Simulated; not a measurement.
# Ni2Si6Y2, r2SCAN: a self-consistent calculation at fixed positions

Program: an electronic-structure code (development build), plane waves with its own PAW datasets. The cell is strained, with displaced atoms. It was generated, and needn't be a real material.

## Input

Lengths are in Å, energies in eV and positions fractional. Keys for the starting density, mixing and convergence are left out.

```yaml
crystal:
  lattice:
    - [-3.957309, -0.021108, 0.005263]
    - [-0.020777, -3.786212, -0.041891]
    - [-0.003364, 2.004323, 10.285401]
  atoms:
    - { symbol: Ni, position: [0.516371, 0.596064, 0.22629] }
    - { symbol: Si, position: [0.998684, 0.573963, 0.123115] }
    - { symbol: "Y", position: [0.996537, 0.177767, 0.330424] }
    - { symbol: Si, position: [0.508574, 0.063232, 0.128354] }
    - { symbol: Si, position: [0.497186, 0.281736, 0.568705] }
    - { symbol: Ni, position: [0.493964, 0.411724, 0.786342] }
    - { symbol: Si, position: [0.495499, 0.721943, 0.445901] }
    - { symbol: "Y", position: [0.992619, 0.8294, 0.654991] }
    - { symbol: Si, position: [0.006479, 0.429899, 0.892389] }
    - { symbol: Si, position: [0.492048, 0.948346, 0.885822] }
kpoints:
  mp_grid: { grid: [5, 5, 2], shift: [0.5, 0.5, 0.0] }
magnetization:
  spin_polarized: false
scf:
  occupations: { method: fermi_dirac }
  lower_state_search: "off"
hamiltonian:
  pseudopotentials: { kind: paw }
  xc: r2scan
basis:
  ecutwfc: 500
```

## Result

- Free energy: -23250.5975 eV per cell, -2325.0598 eV per atom (its zero depends on the PAW datasets)
- Energy extrapolated to zero smearing: -23250.5541 eV per cell
- Valence electrons: 82
- k-points at the start of the run: 26
- Spin: not polarised

Electrons near each atom are the smooth valence density's integral over a sphere (radii in Å: Ni 1.38, Si 1.40, Y 1.40). The spheres may overlap, only waves up to 11 Å⁻¹ are summed, and the values aren't ionic charges.

| Atom | Electrons |
|---|---|
| Ni 1 | 18.69 |
| Si 2 | 3.72 |
| Y 3 | 9.07 |
| Si 4 | 3.86 |
| Si 5 | 3.88 |
| Ni 6 | 18.60 |
| Si 7 | 3.87 |
| Y 8 | 9.06 |
| Si 9 | 3.61 |
| Si 10 | 3.77 |

Long-wave Fourier components of the smooth valence density, as its integral over the cell times exp(-iG·r), in electrons:

| h k l | d, Å | Re | Im |
|---|---|---|---|
| 0 0 1 | 10.263 | -0.18 | -0.94 |
| 0 0 2 | 5.131 | -32.9 | 1.27 |
| 1 0 0 | 3.957 | -20.5 | 1.32 |
| 0 1 -1 | 3.737 | -14.8 | -0.90 |
| 0 1 0 | 3.708 | -19.6 | 0.40 |
| 1 0 1 | 3.696 | -6.96 | -0.47 |
| 1 0 -1 | 3.689 | -11.2 | 0.24 |
| 0 0 3 | 3.421 | -8.24 | 4.23 |
| 0 1 -2 | 3.343 | 6.00 | 2.36 |
| 0 1 1 | 3.282 | 0.88 | -1.11 |
| 1 0 2 | 3.138 | 20.2 | -3.54 |
| 1 0 -2 | 3.129 | 18.2 | 1.28 |
| 0 1 -3 | 2.814 | 27.2 | 1.22 |
| 0 1 2 | 2.753 | 29.6 | -2.12 |

This state isn't known to be the ground state.
